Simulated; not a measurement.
# CsZn4As3, a composed functional: a self-consistent calculation at fixed positions

Program: an electronic-structure code (development build), plane waves with its own PAW datasets. The cell is a known structure type with other elements put in, at an estimated volume, with no exact symmetry. It was generated, and needn't be a real material.

## Input

Lengths are in Å, energies in eV and positions fractional. Keys for the starting density, mixing and convergence are left out.

```yaml
crystal:
  lattice:
    - [2.14590078, 3.71698765, -0.02410029]
    - [-2.15702391, 3.72340973, -0.00874511]
    - [-0.03663144, -2.52995039, 11.30896486]
  atoms:
    - { symbol: Cs, position: [0.471668, 0.474381, 0.505771] }
    - { symbol: Zn, position: [0.092847, 0.068652, 0.272124] }
    - { symbol: Zn, position: [0.913984, 0.926082, 0.715851] }
    - { symbol: Zn, position: [0.265124, 0.331633, 0.89515] }
    - { symbol: Zn, position: [0.706883, 0.691191, 0.100668] }
    - { symbol: As, position: [0.239094, 0.236044, 0.680917] }
    - { symbol: As, position: [0.758851, 0.77901, 0.336941] }
    - { symbol: As, position: [0.992104, 0.98115, 0.980198] }
kpoints:
  mp_grid: { grid: [5, 5, 2], shift: [0.5, 0.0, 0.0] }
magnetization:
  spin_polarized: false
scf:
  occupations: { method: fermi_dirac }
  lower_state_search: "off"
hamiltonian:
  pseudopotentials: { kind: paw }
  xc: { exchange: r2scan, correlation: pbe }
basis:
  ecutwfc: 500
```

## Result

- Free energy: -33578.7517 eV per cell, -4197.3440 eV per atom (its zero depends on the PAW datasets)
- Energy extrapolated to zero smearing: -33578.7508 eV per cell
- Valence electrons: 102
- k-points at the start of the run: 26
- Spin: not polarised

Electrons near each atom are the smooth valence density's integral over a sphere (radii in Å: Cs 1.40, Zn 1.40, As 1.40). The spheres may overlap, only waves up to 11 Å⁻¹ are summed, and the values aren't ionic charges.

| Atom | Electrons |
|---|---|
| Cs 1 | 6.83 |
| Zn 2 | 11.12 |
| Zn 3 | 11.23 |
| Zn 4 | 11.15 |
| Zn 5 | 10.90 |
| As 6 | 14.34 |
| As 7 | 14.18 |
| As 8 | 14.05 |

Long-wave Fourier components of the smooth valence density, as its integral over the cell times exp(-iG·r), in electrons:

| h k l | d, Å | Re | Im |
|---|---|---|---|
| 0 0 1 | 11.297 | 6.99 | 2.95 |
| 0 0 2 | 5.649 | -9.56 | 3.12 |
| 0 0 3 | 3.766 | 31.8 | 1.67 |
| 0 1 0 | 3.708 | 19.1 | 1.33 |
| 1 1 -1 | 3.701 | 22.3 | -1.51 |
| 1 0 0 | 3.693 | 21.0 | -0.86 |
| 1 0 -1 | 3.642 | -11.9 | -2.70 |
| 0 1 -1 | 3.641 | -17.2 | 1.85 |
| 1 1 0 | 3.627 | -12.3 | 3.87 |
| 1 1 -2 | 3.417 | 21.8 | 2.80 |
| 0 1 1 | 3.416 | 25.2 | 0.50 |
| 1 0 1 | 3.393 | 28.9 | 2.10 |
| 1 0 -2 | 3.276 | -10.7 | -0.37 |
| 0 1 -2 | 3.265 | -11.6 | 1.62 |

This state isn't known to be the ground state.
